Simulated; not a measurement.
# Pt2Sn2Hf2, a composed functional: a self-consistent calculation at fixed positions

Program: an electronic-structure code (development build), plane waves with its own PAW datasets. The cell is a known structure type with other elements put in, at an estimated volume, with no exact symmetry. It was generated, and needn't be a real material.

## Input

Lengths are in Å, energies in eV and positions fractional. Keys for the starting density, mixing and convergence are left out.

```yaml
crystal:
  lattice:
    - [-3.10608354, 0.04253124, 3.00369104]
    - [3.30785905, -0.13504455, 3.20546655]
    - [-0.17757579, 6.37140136, -0.09251331]
  atoms:
    - { symbol: Pt, position: [0.018104, 0.988784, 0.496784] }
    - { symbol: Pt, position: [0.486546, 0.492559, 0.00089] }
    - { symbol: Sn, position: [0.00952, 0.987411, 0.00453] }
    - { symbol: Sn, position: [0.494485, 0.490917, 0.503233] }
    - { symbol: Hf, position: [0.964719, 0.504981, 0.225189] }
    - { symbol: Hf, position: [0.478232, 0.995035, 0.745284] }
kpoints:
  mp_grid: { grid: [4, 4, 3], shift: [0.5, 0.0, 0.5] }
magnetization:
  spin_polarized: false
scf:
  occupations: { method: fermi_dirac }
  lower_state_search: "off"
hamiltonian:
  pseudopotentials: { kind: paw }
  xc:
    exchange: { pbe: { weight: 1.0, kappa: 0.96, mu: 0.2664 } }
    correlation: pbe
basis:
  ecutwfc: 420
```

## Result

- Free energy: -68919.1267 eV per cell, -11486.5211 eV per atom (its zero depends on the PAW datasets)
- Energy extrapolated to zero smearing: -68919.0694 eV per cell
- Valence electrons: 116
- k-points at the start of the run: 24
- Spin: not polarised

Electrons near each atom are the smooth valence density's integral over a sphere (radii in Å: Pt 1.40, Sn 1.40, Hf 1.40). The spheres may overlap, only waves up to 11 Å⁻¹ are summed, and the values aren't ionic charges.

| Atom | Electrons |
|---|---|
| Pt 1 | 17.04 |
| Pt 2 | 17.13 |
| Sn 3 | 12.59 |
| Sn 4 | 12.49 |
| Hf 5 | 24.33 |
| Hf 6 | 24.28 |

Long-wave Fourier components of the smooth valence density, as the integral over the cell of the density times exp(-iG·r), in electrons:

| h k l | d, Å | Re | Im |
|---|---|---|---|
| 0 0 1 | 6.362 | 2.94 | -0.24 |
| 0 1 0 | 4.598 | -0.03 | 1.93 |
| 1 0 0 | 4.318 | -0.36 | -2.00 |
| 0 1 -1 | 3.835 | -10.3 | -39.0 |
| 0 1 1 | 3.627 | -9.94 | 37.7 |
| 1 0 1 | 3.603 | 4.06 | -37.4 |
| 1 0 -1 | 3.544 | -9.49 | 38.8 |
| 1 -1 0 | 3.199 | 4.33 | -9.59 |
| 0 0 2 | 3.181 | 4.75 | -7.17 |
| 1 1 0 | 3.099 | 4.07 | -4.47 |
| 1 -1 1 | 2.922 | -4.44 | -0.16 |
| 1 1 -1 | 2.816 | -1.77 | 1.41 |
| 1 -1 -1 | 2.797 | 0.51 | 1.69 |
| 1 1 1 | 2.757 | -2.37 | 0.24 |

This state isn't known to be the ground state.
